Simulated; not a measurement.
# Sc4Si8Rh4, PBE: a self-consistent calculation at fixed positions

Program: an electronic-structure code (development build), plane waves with its own PAW datasets. The cell matches entry 2106278 of the Crystallography Open Database, at 0.981 times its volume per atom.

## Input

Lengths are in Å, energies in eV and positions fractional. Keys for the starting density, mixing and convergence are left out.

```yaml
crystal:
  lattice:
    - [6.251914, 0.0, 0.0]
    - [0.0, 3.999357, 0.0]
    - [0.0, 0.0, 9.456367]
  atoms:
    - { symbol: Sc, position: [0.2385, 0.25, 0.3181] }
    - { symbol: Sc, position: [0.2615, 0.75, 0.8181] }
    - { symbol: Sc, position: [0.7385, 0.25, 0.1819] }
    - { symbol: Sc, position: [0.7615, 0.75, 0.6819] }
    - { symbol: Si, position: [0.2318, 0.25, 0.0282] }
    - { symbol: Si, position: [0.2682, 0.75, 0.5282] }
    - { symbol: Si, position: [0.7318, 0.25, 0.4718] }
    - { symbol: Si, position: [0.7682, 0.75, 0.9718] }
    - { symbol: Rh, position: [0.5832, 0.25, 0.9008] }
    - { symbol: Rh, position: [0.9168, 0.75, 0.4008] }
    - { symbol: Rh, position: [0.0832, 0.25, 0.5992] }
    - { symbol: Rh, position: [0.4168, 0.75, 0.0992] }
    - { symbol: Si, position: [0.9573, 0.25, 0.8413] }
    - { symbol: Si, position: [0.5427, 0.75, 0.3413] }
    - { symbol: Si, position: [0.4573, 0.25, 0.6587] }
    - { symbol: Si, position: [0.0427, 0.75, 0.1587] }
kpoints:
  mp_grid: { grid: [3, 5, 2], shift: [0.5, 0.0, 0.0] }
magnetization:
  spin_polarized: false
scf:
  occupations: { method: fermi_dirac }
  lower_state_search: "off"
hamiltonian:
  pseudopotentials: { kind: paw }
  xc: pbe
basis:
  ecutwfc: 420
```

## Result

- Free energy: -39255.8822 eV per cell, -2453.4926 eV per atom (its zero depends on the PAW datasets)
- Energy extrapolated to zero smearing: -39255.8333 eV per cell
- Valence electrons: 144
- k-points at the start of the run: 12
- Spin: not polarised

Electrons near each atom are the smooth valence density's integral over a sphere (radii in Å: Sc 1.40, Si 1.40, Rh 1.40). The spheres may overlap, only waves up to 11 Å⁻¹ are summed, and the values aren't ionic charges.

| Atom | Electrons |
|---|---|
| Sc 1 | 9.76 |
| Sc 2 | 9.76 |
| Sc 3 | 9.76 |
| Sc 4 | 9.76 |
| Si 5 | 3.79 |
| Si 6 | 3.79 |
| Si 7 | 3.79 |
| Si 8 | 3.79 |
| Rh 9 | 16.69 |
| Rh 10 | 16.69 |
| Rh 11 | 16.69 |
| Rh 12 | 16.69 |
| Si 13 | 3.74 |
| Si 14 | 3.74 |
| Si 15 | 3.74 |
| Si 16 | 3.74 |

Long-wave Fourier components of the smooth valence density, as its integral over the cell times exp(-iG·r), in electrons:

| h k l | d, Å | Re | Im |
|---|---|---|---|
| 1 0 1 | 5.215 | -35.0 | 0.00 |
| 1 0 -1 | 5.215 | -35.0 | 0.00 |
| 0 0 2 | 4.728 | 0.41 | 0.00 |
| 1 0 2 | 3.771 | -5.33 | 0.00 |
| 1 0 -2 | 3.771 | 5.33 | 0.00 |
| 0 1 1 | 3.683 | 6.61 | 0.00 |
| 0 1 -1 | 3.683 | -6.61 | 0.00 |
| 1 1 1 | 3.174 | 25.0 | 0.00 |
| 1 1 -1 | 3.174 | 25.0 | 0.00 |
| 1 -1 1 | 3.174 | -25.0 | 0.00 |
| 1 -1 -1 | 3.174 | -25.0 | 0.00 |
| 2 0 0 | 3.126 | -4.20 | 0.00 |
| 2 0 1 | 2.968 | 16.3 | 0.00 |
| 2 0 -1 | 2.968 | -16.3 | 0.00 |

This state isn't known to be the ground state.
